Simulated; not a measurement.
# NaYbSe2, r2SCAN: a self-consistent calculation at fixed positions

Program: an electronic-structure code (development build), plane waves with its own PAW datasets. The cell is strained, with displaced atoms. It was generated, and needn't be a real material.

## Input

Lengths are in Å, energies in eV and positions fractional. Keys for the starting density, mixing and convergence are left out.

```yaml
crystal:
  lattice:
    - [1.996575, 3.429409, 0.008402]
    - [-1.984334, 3.422342, 0.004478]
    - [0.002617, -2.271221, 6.780274]
  atoms:
    - { symbol: Na, position: [0.993146, 0.006605, 0.008685] }
    - { symbol: Yb, position: [0.528852, 0.555404, 0.493566] }
    - { symbol: Se, position: [0.213527, 0.31575, 0.718868] }
    - { symbol: Se, position: [0.806381, 0.763106, 0.253635] }
kpoints:
  mp_grid: { grid: [5, 5, 3], shift: [0.0, 0.0, 0.5] }
magnetization:
  spin_polarized: false
scf:
  occupations: { method: fermi_dirac, width: 0.0677 }
  lower_state_search: standard
hamiltonian:
  pseudopotentials: { kind: paw }
  xc: r2scan
basis:
  ecutwfc: 500
```

## Result

- Free energy: -26257.2849 eV per cell, -6564.3212 eV per atom (its zero depends on the PAW datasets)
- Energy extrapolated to zero smearing: -26257.2464 eV per cell
- Valence electrons: 65
- k-points at the start of the run: 38
- Spin: not polarised

Electrons near each atom are the smooth valence density's integral over a sphere (radii in Å: Na 1.40, Yb 1.40, Se 1.40). The spheres may overlap, only waves up to 11 Å⁻¹ are summed, and the values aren't ionic charges.

| Atom | Electrons |
|---|---|
| Na 1 | 8.35 |
| Yb 2 | 22.08 |
| Se 3 | 15.19 |
| Se 4 | 15.18 |

Long-wave Fourier components of the smooth valence density, as the integral over the cell of the density times exp(-iG·r), in electrons:

| h k l | d, Å | Re | Im |
|---|---|---|---|
| 0 0 1 | 6.785 | -16.7 | -1.61 |
| 1 0 0 | 3.401 | -3.44 | 3.05 |
| 0 0 2 | 3.392 | 1.68 | -3.32 |
| 0 1 0 | 3.389 | -13.3 | 6.65 |
| 1 1 -1 | 3.376 | -8.13 | 9.98 |
| 1 0 -1 | 3.262 | 1.11 | 0.27 |
| 0 1 -1 | 3.256 | 1.77 | 0.89 |
| 1 1 0 | 3.251 | -0.12 | -1.67 |
| 1 0 1 | 2.859 | 41.8 | -1.83 |
| 0 1 1 | 2.848 | 42.5 | -8.83 |
| 1 1 -2 | 2.837 | 38.0 | -18.1 |
| 1 0 -2 | 2.626 | -9.71 | 5.20 |
| 1 1 1 | 2.626 | -2.44 | 5.72 |
| 0 1 -2 | 2.626 | -0.58 | 3.63 |

This state isn't known to be the ground state.
